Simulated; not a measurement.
# Ni, a composed functional: a self-consistent calculation at fixed positions

Program: an electronic-structure code (development build), plane waves with its own PAW datasets. The cell is a known structure type with other elements put in, at an estimated volume. It was generated, and needn't be a real material.

## Input

Lengths are in Å, energies in eV and positions fractional. Keys for the starting density, mixing and convergence are left out.

```yaml
crystal:
  lattice:
    - [0.0, 1.769469, 1.769469]
    - [1.769469, 0.0, 1.769469]
    - [1.769469, 1.769469, 0.0]
  atoms:
    - { symbol: Ni, position: [0.0, 0.0, 0.0], spin: 2.0 }
kpoints:
  mp_grid: { grid: [9, 9, 9], shift: [0, 0, 0] }
magnetization:
  spin_polarized: true
scf:
  occupations: { method: fermi_dirac }
hamiltonian:
  pseudopotentials: { kind: paw }
  xc: { preset: r2scan0, exx: 0.394 }
basis:
  ecutwfc: 500
```

## Result

- Free energy: -5841.2281 eV per cell, -5841.2281 eV per atom (its zero depends on the PAW datasets)
- Energy extrapolated to zero smearing: -5841.2272 eV per cell
- Valence electrons: 18
- k-points at the start of the run: 35
- Spin: collinear
- Total spin moment of the cell: about 0.9 μB

Electrons near each atom are the smooth valence density's integral over a sphere (radii in Å: Ni 1.38). The spheres may overlap, only waves up to 11 Å⁻¹ are summed, and the values aren't ionic charges. The spin moments are the program's own, from other spheres that don't overlap.

| Atom | Electrons | Spin moment, μB |
|---|---|---|
| Ni 1 | 17.92 | 0.97 |

Long-wave Fourier components of the smooth valence density, as its integral over the cell times exp(-iG·r), in electrons:

| h k l | d, Å | Re | Im |
|---|---|---|---|
| 0 0 1 | 2.043 | 10.7 | 0.00 |
| 0 1 0 | 2.043 | 10.7 | 0.00 |
| 1 0 0 | 2.043 | 10.7 | 0.00 |
| 1 1 1 | 2.043 | 10.7 | 0.00 |
| 0 1 1 | 1.770 | 9.37 | 0.00 |
| 1 0 1 | 1.770 | 9.59 | 0.00 |
| 1 1 0 | 1.770 | 9.37 | 0.00 |
| 0 1 -1 | 1.251 | 6.19 | 0.00 |
| 1 0 -1 | 1.251 | 5.97 | 0.00 |
| 1 1 2 | 1.251 | 6.19 | 0.00 |
| 1 -1 0 | 1.251 | 6.19 | 0.00 |
| 1 2 1 | 1.251 | 5.97 | 0.00 |
| 2 1 1 | 1.251 | 6.19 | 0.00 |
| 0 1 2 | 1.067 | 4.42 | 0.00 |

This state isn't known to be the ground state.
